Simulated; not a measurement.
# Co3TbGa2, PBE +U: a self-consistent calculation at fixed positions

Program: an electronic-structure code (development build), plane waves with its own PAW datasets. The cell matches entry 1524349 of the Crystallography Open Database, at 0.972 times its volume per atom.

## Input

Lengths are in Å, energies in eV and positions fractional. Keys for the starting density, mixing and convergence are left out.

```yaml
crystal:
  lattice:
    - [8.72845599, 0.0, 0.0]
    - [-4.36422799, 7.55906276, 0.0]
    - [0.0, 0.0, 4.02402322]
  atoms:
    - { symbol: Co, position: [0.5, 0.0, 0.5], spin: 3.0 }
    - { symbol: Co, position: [0.5, 0.5, 0.5], spin: 3.0 }
    - { symbol: Co, position: [0.0, 0.5, 0.5], spin: 3.0 }
    - { symbol: Tb, position: [0.0, 0.0, 0.0], spin: 6.0 }
    - { symbol: Ga, position: [0.3333, 0.6667, 0.0] }
    - { symbol: Ga, position: [0.6666, 0.3333, 0.0] }
kpoints:
  mp_grid: { grid: [3, 3, 5], shift: [0.0, 0.0, 0.5] }
magnetization:
  spin_polarized: true
scf:
  occupations: { method: fermi_dirac }
hamiltonian:
  pseudopotentials: { kind: paw }
  xc: pbe
  hubbard:
    projectors: all-electron-ortho-atomic
    sites:
      - { species: Co, l: d, u: 1.98, j: 0.49 }
      - { species: Tb, l: f, u: 6.65, j: 0.88 }
basis:
  ecutwfc: 420
```

## Result

- Free energy: -32876.0408 eV per cell, -5479.3401 eV per atom (its zero depends on the PAW datasets)
- Energy extrapolated to zero smearing: -32875.9616 eV per cell
- Valence electrons: 96
- k-points at the start of the run: 23 (the crystal's symmetry wasn't imposed)
- Spin: collinear
- Total spin moment of the cell: about 11.6 μB

Electrons near each atom are the smooth valence density's integral over a sphere (radii in Å: Co 1.39, Tb 1.40, Ga 1.40). The spheres may overlap, only waves up to 11 Å⁻¹ are summed, and the values aren't ionic charges. The spin moments are the program's own, from other spheres that don't overlap.

| Atom | Electrons | Spin moment, μB |
|---|---|---|
| Co 1 | 15.78 | 2.11 |
| Co 2 | 15.78 | 2.11 |
| Co 3 | 15.78 | 2.11 |
| Tb 4 | 16.78 | 5.12 |
| Ga 5 | 11.53 | -0.03 |
| Ga 6 | 11.53 | -0.03 |

Long-wave Fourier components of the smooth valence density, as its integral over the cell times exp(-iG·r), in electrons:

| h k l | d, Å | Re | Im |
|---|---|---|---|
| 1 0 0 | 7.559 | -11.2 | 0.00 |
| 1 -1 0 | 7.559 | -11.2 | 0.00 |
| 0 1 0 | 7.559 | -11.1 | 0.00 |
| 2 -1 0 | 4.364 | 21.2 | 0.01 |
| 1 1 0 | 4.364 | 21.2 | 0.01 |
| 1 -2 0 | 4.364 | 21.2 | 0.01 |
| 0 0 1 | 4.024 | -7.94 | 0.00 |
| 2 0 0 | 3.780 | 45.0 | -0.01 |
| 2 -2 0 | 3.780 | 45.0 | -0.01 |
| 0 2 0 | 3.780 | 45.0 | 0.00 |
| 1 0 1 | 3.552 | 16.7 | 0.00 |
| 1 0 -1 | 3.552 | 16.7 | 0.00 |
| 1 -1 1 | 3.552 | 16.7 | 0.00 |
| 1 -1 -1 | 3.552 | 16.7 | 0.00 |

This state isn't known to be the ground state. An open f shell has many self-consistent states, and a run often ends in a higher one.
